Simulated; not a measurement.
# P4Nb10, PBE: a self-consistent calculation at fixed positions

Program: an electronic-structure code (development build), plane waves with its own PAW datasets. The cell is disordered. It was generated, and needn't be a real material.

## Input

Lengths are in Å, energies in eV and positions fractional. Keys for the starting density, mixing and convergence are left out.

```yaml
crystal:
  lattice:
    - [6.423121, -0.625096, 0.87373]
    - [-1.503073, 7.07314, 0.434009]
    - [0.664925, -1.305759, 6.418637]
  atoms:
    - { symbol: P, position: [0.540119, 0.699669, 0.728512] }
    - { symbol: P, position: [0.319043, 0.839376, 0.527471] }
    - { symbol: P, position: [0.708487, 0.490333, 0.799227] }
    - { symbol: P, position: [0.358863, 0.457143, 0.958308] }
    - { symbol: Nb, position: [0.190059, 0.160522, 0.168482] }
    - { symbol: Nb, position: [0.629109, 0.738771, 0.238424] }
    - { symbol: Nb, position: [0.846629, 0.262014, 0.485848] }
    - { symbol: Nb, position: [0.509177, 0.063339, 0.809366] }
    - { symbol: Nb, position: [0.800975, 0.321777, 0.071406] }
    - { symbol: Nb, position: [0.883909, 0.95013, 0.873269] }
    - { symbol: Nb, position: [0.25351, 0.775885, 0.104038] }
    - { symbol: Nb, position: [0.917847, 0.691123, 0.484746] }
    - { symbol: Nb, position: [0.470341, 0.38316, 0.454564] }
    - { symbol: Nb, position: [0.127022, 0.537746, 0.737185] }
kpoints:
  mp_grid: { grid: [3, 3, 3], shift: [0.5, 0.0, 0.5] }
magnetization:
  spin_polarized: false
scf:
  occupations: { method: fermi_dirac, width: 0.0182 }
  lower_state_search: "off"
hamiltonian:
  pseudopotentials: { kind: paw }
  xc: pbe
basis:
  ecutwfc: 420
```

## Result

- Free energy: -48539.3824 eV per cell, -3467.0987 eV per atom (its zero depends on the PAW datasets)
- Energy extrapolated to zero smearing: -48539.3739 eV per cell
- Valence electrons: 150
- k-points at the start of the run: 14
- Spin: not polarised

Electrons near each atom are the smooth valence density's integral over a sphere (radii in Å: P 1.39, Nb 1.40). The spheres may overlap, only waves up to 11 Å⁻¹ are summed, and the values aren't ionic charges.

| Atom | Electrons |
|---|---|
| P 1 | 5.05 |
| P 2 | 4.66 |
| P 3 | 5.13 |
| P 4 | 4.91 |
| Nb 5 | 11.30 |
| Nb 6 | 11.20 |
| Nb 7 | 11.31 |
| Nb 8 | 11.33 |
| Nb 9 | 11.20 |
| Nb 10 | 11.15 |
| Nb 11 | 11.32 |
| Nb 12 | 11.42 |
| Nb 13 | 11.25 |
| Nb 14 | 11.52 |

Long-wave Fourier components of the smooth valence density, as its integral over the cell times exp(-iG·r), in electrons:

| h k l | d, Å | Re | Im |
|---|---|---|---|
| 0 1 0 | 6.904 | -8.16 | 2.15 |
| 0 0 1 | 6.349 | 3.80 | 1.21 |
| 1 0 0 | 6.085 | 0.76 | 7.79 |
| 1 -1 0 | 5.309 | -8.13 | -1.17 |
| 1 0 1 | 4.961 | -3.53 | -5.95 |
| 0 1 -1 | 4.899 | 17.8 | -0.70 |
| 1 -1 1 | 4.715 | -6.63 | -6.52 |
| 0 1 1 | 4.476 | 14.4 | 0.19 |
| 1 1 0 | 4.066 | 4.91 | -0.56 |
| 1 0 -1 | 3.984 | 2.14 | -9.15 |
| 1 -1 -1 | 3.637 | 0.35 | 20.7 |
| 1 1 1 | 3.575 | -19.5 | -12.2 |
| 0 2 0 | 3.452 | -15.7 | 1.71 |
| 1 -2 0 | 3.412 | 5.33 | -2.94 |

This state isn't known to be the ground state.
